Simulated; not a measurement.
# Tm2S4Rb2, a composed functional: a self-consistent calculation at fixed positions

Program: an electronic-structure code (development build), plane waves with its own PAW datasets. The cell is disordered. It was generated, and needn't be a real material.

## Input

Lengths are in Å, energies in eV and positions fractional. Keys for the starting density, mixing and convergence are left out.

```yaml
crystal:
  lattice:
    - [6.236468, -0.154562, 0.084444]
    - [0.475205, 6.300206, 0.56194]
    - [-0.907638, -0.874345, 5.583575]
  atoms:
    - { symbol: Tm, position: [0.107894, 0.209406, 0.653078] }
    - { symbol: Tm, position: [0.180244, 0.696331, 0.526214] }
    - { symbol: S, position: [0.666629, 0.643177, 0.384337] }
    - { symbol: S, position: [0.953776, 0.904938, 0.925634] }
    - { symbol: S, position: [0.096177, 0.536295, 0.044082] }
    - { symbol: S, position: [0.601729, 0.89232, 0.713936] }
    - { symbol: Rb, position: [0.416957, 0.023652, 0.171305] }
    - { symbol: Rb, position: [0.63011, 0.436929, 0.850444] }
kpoints:
  mp_grid: { grid: [3, 3, 3], shift: [0.5, 0.5, 0.0] }
magnetization:
  spin_polarized: false
scf:
  occupations: { method: fermi_dirac }
  lower_state_search: "off"
hamiltonian:
  pseudopotentials: { kind: paw }
  xc:
    exchange: { pbe: { weight: 1.0, kappa: 1.028, mu: 0.1528 } }
    correlation: pbe
basis:
  ecutwfc: 420
```

## Result

- Free energy: -35669.8037 eV per cell, -4458.7255 eV per atom (its zero depends on the PAW datasets)
- Energy extrapolated to zero smearing: -35669.3945 eV per cell
- Valence electrons: 88
- k-points at the start of the run: 14
- Spin: not polarised

Electrons near each atom are the smooth valence density's integral over a sphere (radii in Å: Tm 1.40, S 1.32, Rb 1.40). The spheres may overlap, only waves up to 11 Å⁻¹ are summed, and the values aren't ionic charges.

| Atom | Electrons |
|---|---|
| Tm 1 | 20.85 |
| Tm 2 | 20.82 |
| S 3 | 5.17 |
| S 4 | 5.23 |
| S 5 | 5.20 |
| S 6 | 5.24 |
| Rb 7 | 7.53 |
| Rb 8 | 7.52 |

Long-wave Fourier components of the smooth valence density, as its integral over the cell times exp(-iG·r), in electrons:

| h k l | d, Å | Re | Im |
|---|---|---|---|
| 0 1 0 | 6.319 | -1.21 | 6.82 |
| 1 0 0 | 6.171 | 15.9 | -23.9 |
| 0 0 1 | 5.652 | -19.6 | 21.5 |
| 1 1 0 | 4.508 | -0.39 | -6.52 |
| 1 0 -1 | 4.488 | -16.9 | 6.57 |
| 0 1 -1 | 4.369 | -8.62 | -9.73 |
| 1 -1 0 | 4.327 | -3.01 | 3.59 |
| 0 1 1 | 4.072 | 14.8 | -7.90 |
| 1 0 1 | 3.908 | -6.33 | 32.5 |
| 1 1 -1 | 3.817 | -15.0 | -1.23 |
| 1 -1 -1 | 3.519 | 15.3 | -20.7 |
| 1 -1 1 | 3.358 | -3.52 | 4.25 |
| 1 1 1 | 3.290 | 2.41 | 4.49 |
| 0 2 0 | 3.159 | -15.6 | -14.8 |

This state isn't known to be the ground state.
